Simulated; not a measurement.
# Co8B2Pr2, PBE: a self-consistent calculation at fixed positions

Program: an electronic-structure code (development build), plane waves with its own PAW datasets. The cell is strained, with displaced atoms. It was generated, and needn't be a real material.

## Input

Lengths are in Å, energies in eV and positions fractional. Keys for the starting density, mixing and convergence are left out.

```yaml
crystal:
  lattice:
    - [5.191366, -0.002078, -0.087916]
    - [-2.597483, 4.425478, 0.200405]
    - [-0.11832, 0.243125, 6.861687]
  atoms:
    - { symbol: Co, position: [0.34923, 0.691019, 0.995875] }
    - { symbol: Co, position: [0.672538, 0.322458, 0.003222] }
    - { symbol: B, position: [0.337159, 0.667629, 0.501274] }
    - { symbol: B, position: [0.654708, 0.317258, 0.495984] }
    - { symbol: Co, position: [0.495578, 0.002913, 0.284726] }
    - { symbol: Co, position: [0.506095, 0.505969, 0.289258] }
    - { symbol: Co, position: [0.999546, 0.496565, 0.295676] }
    - { symbol: Co, position: [0.021127, 0.507576, 0.712107] }
    - { symbol: Co, position: [0.479072, 0.487871, 0.723548] }
    - { symbol: Co, position: [0.49285, 0.008485, 0.714958] }
    - { symbol: Pr, position: [0.008199, 0.992276, 0.003954] }
    - { symbol: Pr, position: [0.999237, 0.988629, 0.499941] }
kpoints:
  mp_grid: { grid: [4, 4, 3], shift: [0.0, 0.0, 0.0] }
magnetization:
  spin_polarized: false
scf:
  occupations: { method: fermi_dirac }
  lower_state_search: "off"
hamiltonian:
  pseudopotentials: { kind: paw }
  xc: pbe
basis:
  ecutwfc: 420
```

## Result

- Free energy: -55192.0873 eV per cell, -4599.3406 eV per atom (its zero depends on the PAW datasets)
- Energy extrapolated to zero smearing: -55191.5998 eV per cell
- Valence electrons: 168
- k-points at the start of the run: 26
- Spin: not polarised

Electrons near each atom are the smooth valence density's integral over a sphere (radii in Å: Co 1.39, B 1.15, Pr 1.40). The spheres may overlap, only waves up to 11 Å⁻¹ are summed, and the values aren't ionic charges.

| Atom | Electrons |
|---|---|
| Co 1 | 16.78 |
| Co 2 | 16.76 |
| B 3 | 3.08 |
| B 4 | 3.08 |
| Co 5 | 17.13 |
| Co 6 | 17.03 |
| Co 7 | 17.03 |
| Co 8 | 16.99 |
| Co 9 | 16.98 |
| Co 10 | 17.12 |
| Pr 11 | 10.47 |
| Pr 12 | 10.54 |

Long-wave Fourier components of the smooth valence density, as its integral over the cell times exp(-iG·r), in electrons:

| h k l | d, Å | Re | Im |
|---|---|---|---|
| 0 0 1 | 6.846 | 4.96 | 0.23 |
| 1 0 0 | 4.476 | -30.0 | -3.77 |
| 1 -1 0 | 4.472 | -31.0 | -0.77 |
| 0 1 0 | 4.416 | -25.9 | 0.20 |
| 1 -1 -1 | 3.861 | -4.84 | 0.15 |
| 0 1 1 | 3.837 | -2.16 | 0.01 |
| 1 0 1 | 3.757 | -3.14 | 1.17 |
| 1 0 -1 | 3.735 | -13.1 | 1.76 |
| 1 -1 1 | 3.637 | -7.92 | 0.03 |
| 0 1 -1 | 3.597 | -3.09 | 1.12 |
| 0 0 2 | 3.423 | -28.5 | 2.97 |
| 1 -1 -2 | 2.808 | 16.3 | -1.07 |
| 0 1 2 | 2.803 | 19.1 | -1.23 |
| 1 0 2 | 2.727 | 17.8 | 2.76 |

This state isn't known to be the ground state.
